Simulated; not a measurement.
# Tl2Ti2P2S10, PBE: a self-consistent calculation at fixed positions

Program: an electronic-structure code (development build), plane waves with its own PAW datasets. The cell is a slab in vacuum. It was generated, and needn't be a real material.

## Input

Lengths are in Å, energies in eV and positions fractional. Keys for the starting density, mixing and convergence are left out.

```yaml
crystal:
  lattice:
    - [6.764817, 0.0, 0.0]
    - [-1.902212, 9.796272, 0.0]
    - [0.0, 0.0, 17.66918141]
  atoms:
    - { symbol: Tl, position: [0.379147, 0.770068, 0.56703726] }
    - { symbol: Tl, position: [0.729177, 0.539302, 0.43684649] }
    - { symbol: Ti, position: [0.325854, 0.167299, 0.5001228] }
    - { symbol: Ti, position: [0.735096, 0.160104, 0.49071459] }
    - { symbol: P, position: [0.146849, 0.409268, 0.47584955] }
    - { symbol: P, position: [0.950113, 0.910646, 0.50440915] }
    - { symbol: S, position: [0.097485, 0.26861, 0.40983511] }
    - { symbol: S, position: [0.011449, 0.070323, 0.57582136] }
    - { symbol: S, position: [0.574121, 0.201113, 0.40204351] }
    - { symbol: S, position: [0.53944, 0.119021, 0.59795649] }
    - { symbol: S, position: [0.375673, 0.391302, 0.54343786] }
    - { symbol: S, position: [0.711051, 0.931419, 0.44316993] }
    - { symbol: S, position: [0.197251, 0.929633, 0.45278876] }
    - { symbol: S, position: [0.904718, 0.377905, 0.5486079] }
    - { symbol: S, position: [0.199233, 0.579311, 0.42744217] }
    - { symbol: S, position: [0.861301, 0.735176, 0.56886838] }
kpoints:
  mp_grid: { grid: [3, 2, 1], shift: [0.0, 0.0, 0.0] }
magnetization:
  spin_polarized: false
scf:
  occupations: { method: fermi_dirac }
hamiltonian:
  pseudopotentials: { kind: paw }
  xc: pbe
basis:
  ecutwfc: 420
efield:
  axis: 3
  dipole_correction: true
```

## Result

- Free energy: -38427.7166 eV per cell, -2401.7323 eV per atom (its zero depends on the PAW datasets)
- Energy extrapolated to zero smearing: -38427.7029 eV per cell
- Valence electrons: 120
- k-points at the start of the run: 4
- Spin: not polarised

Electrons near each atom are the smooth valence density's integral over a sphere (radii in Å: Tl 1.40, Ti 1.40, P 1.39, S 1.32). The spheres may overlap, only waves up to 11 Å⁻¹ are summed, and the values aren't ionic charges.

| Atom | Electrons |
|---|---|
| Tl 1 | 11.12 |
| Tl 2 | 11.16 |
| Ti 3 | 11.11 |
| Ti 4 | 11.51 |
| P 5 | 6.55 |
| P 6 | 6.04 |
| S 7 | 5.78 |
| S 8 | 5.52 |
| S 9 | 5.59 |
| S 10 | 5.31 |
| S 11 | 5.58 |
| S 12 | 5.55 |
| S 13 | 5.68 |
| S 14 | 5.48 |
| S 15 | 5.61 |
| S 16 | 5.35 |

Long-wave Fourier components of the smooth valence density, as its integral over the cell times exp(-iG·r), in electrons:

| h k l | d, Å | Re | Im |
|---|---|---|---|
| 0 0 1 | 17.669 | -109 | -1.97 |
| 0 1 0 | 9.796 | 7.94 | -15.9 |
| 0 0 2 | 8.835 | 80.7 | 3.22 |
| 0 1 1 | 8.568 | -12.3 | 20.4 |
| 0 1 -1 | 8.568 | -2.57 | 9.00 |
| 1 0 0 | 6.641 | -3.46 | 1.37 |
| 0 1 2 | 6.561 | 14.1 | -21.3 |
| 0 1 -2 | 6.561 | -1.43 | -3.12 |
| 1 0 1 | 6.216 | 5.97 | -3.13 |
| 1 0 -1 | 6.216 | -0.44 | 0.94 |
| 1 -1 0 | 6.059 | -5.18 | -3.03 |
| 0 0 3 | 5.890 | -45.9 | -3.49 |
| 1 -1 1 | 5.732 | 2.10 | 1.69 |
| 1 -1 -1 | 5.732 | 6.17 | 4.03 |

This state isn't known to be the ground state.
